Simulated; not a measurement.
# P4Nb4Zr4, r2SCAN: a self-consistent calculation at fixed positions

Program: an electronic-structure code (development build), plane waves with its own PAW datasets. The cell is strained, with displaced atoms. It was generated, and needn't be a real material.

## Input

Lengths are in Å, energies in eV and positions fractional. Keys for the starting density, mixing and convergence are left out.

```yaml
crystal:
  lattice:
    - [6.685538, 0.002337, 0.011329]
    - [0.001212, 3.523687, 0.052314]
    - [0.013716, 0.122148, 8.14198]
  atoms:
    - { symbol: P, position: [0.271458, 0.218071, 0.611906] }
    - { symbol: P, position: [0.241306, 0.714887, 0.163215] }
    - { symbol: P, position: [0.769553, 0.23957, 0.864258] }
    - { symbol: P, position: [0.749052, 0.719542, 0.363506] }
    - { symbol: Nb, position: [0.155308, 0.294588, 0.940294] }
    - { symbol: Nb, position: [0.36071, 0.806489, 0.44937] }
    - { symbol: Nb, position: [0.622115, 0.268547, 0.570438] }
    - { symbol: Nb, position: [0.876808, 0.713987, 0.066546] }
    - { symbol: Zr, position: [0.033123, 0.276597, 0.30588] }
    - { symbol: Zr, position: [0.459263, 0.722516, 0.846996] }
    - { symbol: Zr, position: [0.509591, 0.245104, 0.167206] }
    - { symbol: Zr, position: [0.977749, 0.749963, 0.684492] }
kpoints:
  mp_grid: { grid: [3, 5, 3], shift: [0.0, 0.0, 0.5] }
magnetization:
  spin_polarized: false
scf:
  occupations: { method: fermi_dirac, width: 0.0988 }
  lower_state_search: "off"
hamiltonian:
  pseudopotentials: { kind: paw }
  xc: r2scan
basis:
  ecutwfc: 500
```

## Result

- Free energy: -38081.0727 eV per cell, -3173.4227 eV per atom (its zero depends on the PAW datasets)
- Energy extrapolated to zero smearing: -38080.9947 eV per cell
- Valence electrons: 120
- k-points at the start of the run: 23
- Spin: not polarised

Electrons near each atom are the smooth valence density's integral over a sphere (radii in Å: P 1.39, Nb 1.40, Zr 1.40). The spheres may overlap, only waves up to 11 Å⁻¹ are summed, and the values aren't ionic charges.

| Atom | Electrons |
|---|---|
| P 1 | 5.61 |
| P 2 | 5.47 |
| P 3 | 5.09 |
| P 4 | 5.04 |
| Nb 5 | 11.80 |
| Nb 6 | 12.13 |
| Nb 7 | 11.76 |
| Nb 8 | 11.78 |
| Zr 9 | 10.46 |
| Zr 10 | 10.26 |
| Zr 11 | 10.29 |
| Zr 12 | 10.19 |

Long-wave Fourier components of the smooth valence density, as its integral over the cell times exp(-iG·r), in electrons:

| h k l | d, Å | Re | Im |
|---|---|---|---|
| 0 0 1 | 8.139 | 2.36 | -0.79 |
| 1 0 0 | 6.686 | -0.78 | -4.99 |
| 1 0 1 | 5.175 | 8.57 | -1.95 |
| 1 0 -1 | 5.158 | 10.2 | 1.18 |
| 0 0 2 | 4.070 | 5.66 | -1.94 |
| 0 1 0 | 3.522 | -4.76 | -0.41 |
| 1 0 2 | 3.481 | 6.16 | -1.93 |
| 1 0 -2 | 3.471 | -16.0 | -1.43 |
| 2 0 0 | 3.343 | 12.6 | 2.97 |
| 0 1 1 | 3.268 | -11.4 | -0.26 |
| 0 1 -1 | 3.198 | 0.17 | 0.15 |
| 1 1 0 | 3.117 | -4.19 | 0.77 |
| 1 -1 0 | 3.116 | -2.86 | -4.19 |
| 2 0 1 | 3.096 | 3.60 | 0.65 |

This state isn't known to be the ground state.
